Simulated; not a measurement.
# Re2, PBE: a self-consistent calculation at fixed positions

Program: an electronic-structure code (development build), plane waves with its own PAW datasets. The cell is a known structure type with other elements put in, at an estimated volume. It was generated, and needn't be a real material.

## Input

Lengths are in Å, energies in eV and positions fractional. Keys for the starting density, mixing and convergence are left out.

```yaml
crystal:
  lattice:
    - [1.39091399, 2.40913191, 0.0]
    - [-1.39091399, 2.40913191, 0.0]
    - [0.0, 0.0, 4.36210714]
  atoms:
    - { symbol: Re, position: [0.33333, 0.33334, 0.75] }
    - { symbol: Re, position: [0.66666, 0.66667, 0.25] }
kpoints:
  mp_grid: { grid: [7, 7, 4], shift: [0.0, 0.0, 0.5] }
magnetization:
  spin_polarized: false
scf:
  occupations: { method: fermi_dirac }
  lower_state_search: "off"
hamiltonian:
  pseudopotentials: { kind: paw }
  xc: pbe
basis:
  ecutwfc: 420
```

## Result

- Free energy: -21736.1637 eV per cell, -10868.0818 eV per atom (its zero depends on the PAW datasets)
- Energy extrapolated to zero smearing: -21736.1389 eV per cell
- Valence electrons: 30
- k-points at the start of the run: 16
- Spin: not polarised

Electrons near each atom are the smooth valence density's integral over a sphere (radii in Å: Re 1.40). The spheres may overlap, only waves up to 11 Å⁻¹ are summed, and the values aren't ionic charges.

| Atom | Electrons |
|---|---|
| Re 1 | 14.01 |
| Re 2 | 14.01 |

Long-wave Fourier components of the smooth valence density, as its integral over the cell times exp(-iG·r), in electrons:

| h k l | d, Å | Re | Im |
|---|---|---|---|
| 0 1 0 | 2.409 | -6.18 | 0.00 |
| 1 0 0 | 2.409 | -6.18 | 0.00 |
| 1 1 0 | 2.409 | -6.18 | 0.00 |
| 0 0 2 | 2.181 | -10.5 | 0.00 |
| 0 1 1 | 2.109 | 8.61 | 0.00 |
| 0 1 -1 | 2.109 | -8.61 | 0.00 |
| 1 0 1 | 2.109 | 8.61 | 0.00 |
| 1 0 -1 | 2.109 | -8.61 | 0.00 |
| 1 1 1 | 2.109 | -8.61 | 0.00 |
| 1 1 -1 | 2.109 | 8.61 | 0.00 |
| 0 1 2 | 1.617 | 2.80 | 0.00 |
| 0 1 -2 | 1.617 | 2.80 | 0.00 |
| 1 0 2 | 1.617 | 2.80 | 0.00 |
| 1 0 -2 | 1.617 | 2.80 | 0.00 |

This state isn't known to be the ground state.
